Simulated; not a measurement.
# S8Lu4Cd2, r2SCAN: a self-consistent calculation at fixed positions

Program: an electronic-structure code (development build), plane waves with its own PAW datasets. The cell is a slab in vacuum. It was generated, and needn't be a real material.

## Input

Lengths are in Å, energies in eV and positions fractional. Keys for the starting density, mixing and convergence are left out.

```yaml
crystal:
  lattice:
    - [7.835778, 0.0, 0.0]
    - [-0.023407, 7.717726, 0.0]
    - [0.0, 0.0, 21.08820197]
  atoms:
    - { symbol: S, position: [0.444937, 0.324567, 0.41096638] }
    - { symbol: S, position: [0.457581, 0.798962, 0.40679275] }
    - { symbol: S, position: [0.691366, 0.067447, 0.53501347] }
    - { symbol: S, position: [0.182919, 0.077493, 0.53481613] }
    - { symbol: S, position: [0.936071, 0.325202, 0.40597578] }
    - { symbol: S, position: [0.936726, 0.806453, 0.40639202] }
    - { symbol: S, position: [0.690996, 0.580093, 0.53619843] }
    - { symbol: S, position: [0.193375, 0.571745, 0.53284867] }
    - { symbol: Lu, position: [0.928314, 0.311832, 0.53016766] }
    - { symbol: Lu, position: [0.434208, 0.326218, 0.53572617] }
    - { symbol: Lu, position: [0.685869, 0.572294, 0.41144898] }
    - { symbol: Lu, position: [0.686144, 0.062127, 0.40306898] }
    - { symbol: Cd, position: [0.188224, 0.805436, 0.4703046] }
    - { symbol: Cd, position: [0.677467, 0.819971, 0.59693102] }
kpoints:
  mp_grid: { grid: [3, 3, 1], shift: [0.0, 0.0, 0.0] }
magnetization:
  spin_polarized: false
scf:
  occupations: { method: gaussian, width: 0.0256 }
  lower_state_search: "off"
hamiltonian:
  pseudopotentials: { kind: paw }
  xc: r2scan
efield:
  axis: 3
  dipole_correction: true
  amplitude: -0.168
basis:
  ecutwfc: 500
```

## Result

- Free energy: -82775.3483 eV per cell, -5912.5249 eV per atom (its zero depends on the PAW datasets)
- Energy extrapolated to zero smearing: -82775.3471 eV per cell
- Valence electrons: 188
- k-points at the start of the run: 5
- Spin: not polarised

Electrons near each atom are the smooth valence density's integral over a sphere (radii in Å: S 1.32, Lu 1.40, Cd 1.40). The spheres may overlap, only waves up to 11 Å⁻¹ are summed, and the values aren't ionic charges.

| Atom | Electrons |
|---|---|
| S 1 | 5.33 |
| S 2 | 5.42 |
| S 3 | 5.47 |
| S 4 | 5.34 |
| S 5 | 5.30 |
| S 6 | 5.39 |
| S 7 | 5.52 |
| S 8 | 5.46 |
| Lu 9 | 22.77 |
| Lu 10 | 22.75 |
| Lu 11 | 22.87 |
| Lu 12 | 22.67 |
| Cd 13 | 18.98 |
| Cd 14 | 18.81 |

Long-wave Fourier components of the smooth valence density, as its integral over the cell times exp(-iG·r), in electrons:

| h k l | d, Å | Re | Im |
|---|---|---|---|
| 0 0 1 | 21.088 | -168 | -17.3 |
| 0 0 2 | 10.544 | 117 | 25.1 |
| 1 0 0 | 7.836 | -19.4 | 43.2 |
| 0 1 0 | 7.718 | -5.88 | -5.41 |
| 1 0 1 | 7.345 | 26.1 | -30.0 |
| 1 0 -1 | 7.345 | 3.76 | -36.4 |
| 0 1 1 | 7.248 | 10.4 | 6.81 |
| 0 1 -1 | 7.248 | 4.43 | 9.02 |
| 0 0 3 | 7.029 | -53.3 | -18.4 |
| 1 0 2 | 6.289 | -21.0 | 2.64 |
| 1 0 -2 | 6.289 | 14.3 | 12.5 |
| 0 1 2 | 6.228 | -19.6 | -11.5 |
| 0 1 -2 | 6.228 | -2.52 | -16.9 |
| 1 -1 0 | 5.507 | 0.84 | 4.67 |

This state isn't known to be the ground state.
